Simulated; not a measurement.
# Ir3EuB2, PBE: a self-consistent calculation at fixed positions

Program: an electronic-structure code (development build), plane waves with its own PAW datasets. The cell is a known structure type with other elements put in, then strained and with its atoms displaced. It was generated, and needn't be a real material.

## Input

Lengths are in Å, energies in eV and positions fractional. Keys for the starting density, mixing and convergence are left out.

```yaml
crystal:
  lattice:
    - [2.679339, 4.708058, -0.025768]
    - [-2.691206, 4.71491, -0.021333]
    - [-0.002629, -0.01612, 3.250475]
  atoms:
    - { symbol: Ir, position: [0.497182, 0.484076, 0.485174] }
    - { symbol: Ir, position: [0.526419, 0.997008, 0.507241] }
    - { symbol: Ir, position: [0.998865, 0.523396, 0.491404] }
    - { symbol: Eu, position: [0.032623, 0.98904, 0.071831] }
    - { symbol: B, position: [0.334409, 0.344265, 0.035162] }
    - { symbol: B, position: [0.665867, 0.662558, 0.960633] }
kpoints:
  mp_grid: { grid: [4, 4, 6], shift: [0.0, 0.0, 0.0] }
magnetization:
  spin_polarized: false
scf:
  occupations: { method: fermi_dirac }
  lower_state_search: "off"
hamiltonian:
  pseudopotentials: { kind: paw }
  xc: pbe
basis:
  ecutwfc: 420
```

## Result

- Free energy: -44880.5715 eV per cell, -7480.0953 eV per atom (its zero depends on the PAW datasets)
- Energy extrapolated to zero smearing: -44880.1599 eV per cell
- Valence electrons: 74
- k-points at the start of the run: 52
- Spin: not polarised

Electrons near each atom are the smooth valence density's integral over a sphere (radii in Å: Ir 1.40, Eu 1.40, B 1.15). The spheres may overlap, only waves up to 11 Å⁻¹ are summed, and the values aren't ionic charges.

| Atom | Electrons |
|---|---|
| Ir 1 | 16.40 |
| Ir 2 | 16.32 |
| Ir 3 | 16.35 |
| Eu 4 | 14.87 |
| B 5 | 3.18 |
| B 6 | 3.01 |

Long-wave Fourier components of the smooth valence density, as its integral over the cell times exp(-iG·r), in electrons:

| h k l | d, Å | Re | Im |
|---|---|---|---|
| 1 1 0 | 4.711 | -2.34 | 3.75 |
| 0 1 0 | 4.671 | -2.58 | 1.84 |
| 1 0 0 | 4.661 | -2.69 | -0.57 |
| 0 0 1 | 3.250 | -19.7 | -5.61 |
| 1 2 0 | 2.714 | 1.70 | -4.01 |
| 2 1 0 | 2.708 | 1.03 | -5.72 |
| 1 1 -1 | 2.688 | 15.3 | -0.06 |
| 1 -1 0 | 2.685 | 1.69 | -2.72 |
| 1 0 -1 | 2.674 | 16.4 | 0.81 |
| 0 1 -1 | 2.672 | 15.3 | 2.01 |
| 0 1 1 | 2.664 | 14.8 | -2.07 |
| 1 1 1 | 2.663 | 15.3 | -9.03 |
| 1 0 1 | 2.658 | 13.6 | -6.63 |
| 2 2 0 | 2.356 | 27.6 | -4.29 |

This state isn't known to be the ground state.
